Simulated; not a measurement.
# O4Cl2Cd2Bi2, B3LYP: a self-consistent calculation at fixed positions

Program: an electronic-structure code (development build), plane waves with its own PAW datasets. The cell is strained, with displaced atoms. It was generated, and needn't be a real material.

## Input

Lengths are in Å, energies in eV and positions fractional. Keys for the starting density, mixing and convergence are left out.

```yaml
crystal:
  lattice:
    - [7.483324, -0.063766, 0.079874]
    - [-0.034789, 4.061926, 0.032035]
    - [-1.131887, 0.056122, 5.800446]
  atoms:
    - { symbol: O, position: [0.856073, 0.275785, 0.51473] }
    - { symbol: O, position: [0.146834, 0.767187, 0.498109] }
    - { symbol: O, position: [0.401225, 0.276399, 0.570166] }
    - { symbol: O, position: [0.596252, 0.800625, 0.425749] }
    - { symbol: Cl, position: [0.794046, 0.717167, 0.037143] }
    - { symbol: Cl, position: [0.152477, 0.293924, 0.929606] }
    - { symbol: Cd, position: [0.903852, 0.729788, 0.645284] }
    - { symbol: Cd, position: [0.092832, 0.294487, 0.317188] }
    - { symbol: Bi, position: [0.611734, 0.278117, 0.335221] }
    - { symbol: Bi, position: [0.398547, 0.733274, 0.673204] }
kpoints:
  mp_grid: { grid: [2, 3, 2], shift: [0, 0, 0] }
magnetization:
  spin_polarized: false
scf:
  occupations: { method: gaussian, width: 0.1107 }
hamiltonian:
  pseudopotentials: { kind: paw }
  xc: b3lyp
basis:
  ecutwfc: 420
```

## Result

The hybrid ran on the mesh above. Its free energy and density were then corrected to a 3×5×3 mesh, by adding the change that a BLYP run showed between the two meshes.

- Free energy: -45807.1328 eV per cell, -4580.7133 eV per atom (its zero depends on the PAW datasets)
- Valence electrons: 108
- k-points at the start of the run: 8
- Spin: not polarised

Electrons near each atom are the smooth valence density's integral over a sphere (radii in Å: O 0.95, Cl 1.28, Cd 1.40, Bi 1.40). The spheres may overlap, only waves up to 11 Å⁻¹ are summed, and the values aren't ionic charges.

| Atom | Electrons |
|---|---|
| O 1 | 5.85 |
| O 2 | 5.79 |
| O 3 | 5.83 |
| O 4 | 5.83 |
| Cl 5 | 6.27 |
| Cl 6 | 6.29 |
| Cd 7 | 18.86 |
| Cd 8 | 18.68 |
| Bi 9 | 13.16 |
| Bi 10 | 13.12 |

Long-wave Fourier components of the smooth valence density, as its integral over the cell times exp(-iG·r), in electrons:

| h k l | d, Å | Re | Im |
|---|---|---|---|
| 1 0 0 | 7.360 | 13.0 | 1.75 |
| 0 0 1 | 5.812 | -40.0 | -0.32 |
| 1 0 -1 | 5.024 | -1.68 | -0.31 |
| 1 0 1 | 4.206 | 0.62 | -2.32 |
| 0 1 0 | 4.061 | -11.0 | 0.55 |
| 2 0 0 | 3.680 | 11.2 | -1.81 |
| 1 -1 0 | 3.577 | 5.61 | 2.50 |
| 1 1 0 | 3.535 | -14.9 | -0.29 |
| 2 0 -1 | 3.399 | 27.7 | -3.73 |
| 0 1 1 | 3.354 | -30.1 | -0.82 |
| 0 1 -1 | 3.304 | 33.2 | -3.59 |
| 1 -1 -1 | 3.195 | -3.57 | 1.61 |
| 1 1 -1 | 3.123 | 3.93 | -5.71 |
| 1 1 1 | 2.927 | -12.3 | -1.39 |

This state isn't known to be the ground state.
